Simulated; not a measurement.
# ScGaNi2, PBE: a self-consistent calculation at fixed positions

Program: an electronic-structure code (development build), plane waves with its own PAW datasets. The cell is a known structure type with other elements put in, at an estimated volume. It was generated, and needn't be a real material.

## Input

Lengths are in Å, energies in eV and positions fractional. Keys for the starting density, mixing and convergence are left out.

```yaml
crystal:
  lattice:
    - [0.0, 3.143486, 3.143486]
    - [3.143486, 0.0, 3.143486]
    - [3.143486, 3.143486, 0.0]
  atoms:
    - { symbol: Sc, position: [0.5, 0.5, 0.5] }
    - { symbol: Ga, position: [0.0, 0.0, 0.0] }
    - { symbol: Ni, position: [0.25, 0.25, 0.25] }
    - { symbol: Ni, position: [0.75, 0.75, 0.75] }
kpoints:
  mp_grid: { grid: [5, 5, 5], shift: [0.0, 0.0, 0.0] }
magnetization:
  spin_polarized: false
scf:
  occupations: { method: fermi_dirac }
  lower_state_search: "off"
hamiltonian:
  pseudopotentials: { kind: paw }
  xc: pbe
basis:
  ecutwfc: 420
```

## Result

- Free energy: -17600.2962 eV per cell, -4400.0740 eV per atom (its zero depends on the PAW datasets)
- Energy extrapolated to zero smearing: -17600.2432 eV per cell
- Valence electrons: 60
- k-points at the start of the run: 10
- Spin: not polarised

Electrons near each atom are the smooth valence density's integral over a sphere (radii in Å: Sc 1.40, Ga 1.40, Ni 1.38). The spheres may overlap, only waves up to 11 Å⁻¹ are summed, and the values aren't ionic charges.

| Atom | Electrons |
|---|---|
| Sc 1 | 9.71 |
| Ga 2 | 12.03 |
| Ni 3 | 17.58 |
| Ni 4 | 17.58 |

Long-wave Fourier components of the smooth valence density, as its integral over the cell times exp(-iG·r), in electrons:

| h k l | d, Å | Re | Im |
|---|---|---|---|
| 0 0 1 | 3.630 | 2.68 | 0.00 |
| 0 1 0 | 3.630 | 2.68 | 0.00 |
| 1 0 0 | 3.630 | 2.68 | 0.00 |
| 1 1 1 | 3.630 | 2.68 | 0.00 |
| 0 1 1 | 3.143 | -12.0 | 0.00 |
| 1 0 1 | 3.143 | -12.0 | 0.00 |
| 1 1 0 | 3.143 | -12.0 | 0.00 |
| 0 1 -1 | 2.223 | 34.8 | 0.00 |
| 1 0 -1 | 2.223 | 34.8 | 0.00 |
| 1 1 2 | 2.223 | 34.8 | 0.00 |
| 1 2 1 | 2.223 | 34.8 | 0.00 |
| 1 -1 0 | 2.223 | 34.8 | 0.00 |
| 2 1 1 | 2.223 | 34.8 | 0.00 |
| 0 1 2 | 1.896 | 2.86 | 0.00 |

This state isn't known to be the ground state.
